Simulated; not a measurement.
# KOCN, PBE: a self-consistent calculation at fixed positions

Program: an electronic-structure code (development build), plane waves with its own PAW datasets. The cell is a known structure type with other elements put in, at an estimated volume. It was generated, and needn't be a real material.

## Input

Lengths are in Å, energies in eV and positions fractional. Keys for the starting density, mixing and convergence are left out.

```yaml
crystal:
  lattice:
    - [1.311801, -3.770153, 0.0]
    - [0.0, 2.113292, -3.386574]
    - [4.76187, 3.770153, 0.0]
  atoms:
    - { symbol: K, position: [0.5, 0.5, 0.5] }
    - { symbol: O, position: [0.92, 0.08, 0.76] }
    - { symbol: C, position: [0.995, 0.005, 0.985] }
    - { symbol: "N", position: [0.075, 0.925, 0.225] }
kpoints:
  mp_grid: { grid: [5, 5, 3], shift: [0.0, 0.0, 0.0] }
magnetization:
  spin_polarized: false
scf:
  occupations: { method: fermi_dirac }
  lower_state_search: "off"
hamiltonian:
  pseudopotentials: { kind: paw }
  xc: pbe
basis:
  ecutwfc: 420
```

## Result

- Free energy: -2740.7544 eV per cell, -685.1886 eV per atom (its zero depends on the PAW datasets)
- Energy extrapolated to zero smearing: -2740.7544 eV per cell
- Valence electrons: 24
- k-points at the start of the run: 24
- Spin: not polarised

Electrons near each atom are the smooth valence density's integral over a sphere (radii in Å: K 1.40, O 0.95, C 1.06, N 1.02). The spheres may overlap, only waves up to 11 Å⁻¹ are summed, and the values aren't ionic charges.

| Atom | Electrons |
|---|---|
| K 1 | 7.86 |
| O 2 | 5.89 |
| C 3 | 4.79 |
| N 4 | 4.95 |

Long-wave Fourier components of the smooth valence density, as the integral over the cell of the density times exp(-iG·r), in electrons:

| h k l | d, Å | Re | Im |
|---|---|---|---|
| 0 0 1 | 5.619 | -3.01 | 1.21 |
| 0 1 0 | 3.387 | 4.26 | -0.67 |
| 1 0 0 | 3.387 | 4.26 | 0.67 |
| 1 -1 -1 | 3.387 | 4.26 | -0.67 |
| 1 -1 0 | 3.199 | 12.2 | 1.11 |
| 0 1 1 | 3.199 | 12.2 | 1.11 |
| 1 0 -1 | 3.199 | 12.2 | -1.11 |
| 0 0 2 | 2.810 | -0.72 | -0.28 |
| 0 1 -1 | 2.673 | 3.60 | -0.99 |
| 1 0 1 | 2.673 | 3.60 | 0.99 |
| 1 -1 -2 | 2.673 | 3.60 | -0.99 |
| 0 1 2 | 2.414 | -7.44 | 0.52 |
| 1 0 -2 | 2.414 | -7.44 | -0.52 |
| 1 -1 1 | 2.414 | -7.44 | 0.52 |

This state isn't known to be the ground state.
